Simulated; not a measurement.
# SrGe2Cd2, PBE: a self-consistent calculation at fixed positions

Program: an electronic-structure code (development build), plane waves with its own PAW datasets. The cell is a slab in vacuum. It was generated, and needn't be a real material.

## Input

Lengths are in Å, energies in eV and positions fractional. Keys for the starting density, mixing and convergence are left out.

```yaml
crystal:
  lattice:
    - [6.632124, 0.0, 0.0]
    - [1.722261, -4.354761, 0.0]
    - [0.0, 0.0, 20.21698021]
  atoms:
    - { symbol: Sr, position: [0.055003, 0.970649, 0.42043866] }
    - { symbol: Ge, position: [0.367395, 0.306452, 0.50203628] }
    - { symbol: Ge, position: [0.991755, 0.501671, 0.54757681] }
    - { symbol: Cd, position: [0.754689, 0.096914, 0.57956134] }
    - { symbol: Cd, position: [0.607739, 0.70611, 0.47559633] }
kpoints:
  mp_grid: { grid: [3, 4, 1], shift: [0.0, 0.0, 0.0] }
magnetization:
  spin_polarized: false
scf:
  occupations: { method: fermi_dirac }
  lower_state_search: "off"
hamiltonian:
  pseudopotentials: { kind: paw }
  xc: pbe
efield:
  axis: 3
  dipole_correction: true
  amplitude: -0.257
basis:
  ecutwfc: 420
```

## Result

- Free energy: -28642.2922 eV per cell, -5728.4584 eV per atom (its zero depends on the PAW datasets)
- Energy extrapolated to zero smearing: -28642.2593 eV per cell
- Valence electrons: 78
- k-points at the start of the run: 7
- Spin: not polarised

Electrons near each atom are the smooth valence density's integral over a sphere (radii in Å: Sr 1.40, Ge 1.40, Cd 1.40). The spheres may overlap, only waves up to 11 Å⁻¹ are summed, and the values aren't ionic charges.

| Atom | Electrons |
|---|---|
| Sr 1 | 7.93 |
| Ge 2 | 12.81 |
| Ge 3 | 12.80 |
| Cd 4 | 18.65 |
| Cd 5 | 18.72 |

Long-wave Fourier components of the smooth valence density, as its integral over the cell times exp(-iG·r), in electrons:

| h k l | d, Å | Re | Im |
|---|---|---|---|
| 0 0 1 | 20.217 | -72.7 | 6.18 |
| 0 0 2 | 10.108 | 58.3 | -10.7 |
| 0 0 3 | 6.739 | -39.3 | 12.4 |
| 1 0 0 | 6.167 | -2.13 | 17.8 |
| 1 0 1 | 5.899 | -4.59 | -13.0 |
| 1 0 -1 | 5.899 | 11.5 | -18.3 |
| 1 0 2 | 5.265 | 6.40 | 4.24 |
| 1 0 -2 | 5.265 | -20.3 | 15.4 |
| 0 0 4 | 5.054 | 20.5 | -10.8 |
| 1 0 3 | 4.550 | -2.77 | 6.79 |
| 1 0 -3 | 4.550 | 25.8 | -10.9 |
| 1 1 0 | 4.401 | -7.22 | 6.75 |
| 0 1 0 | 4.355 | -0.40 | -3.09 |
| 1 1 1 | 4.300 | -0.41 | -6.20 |

This state isn't known to be the ground state.
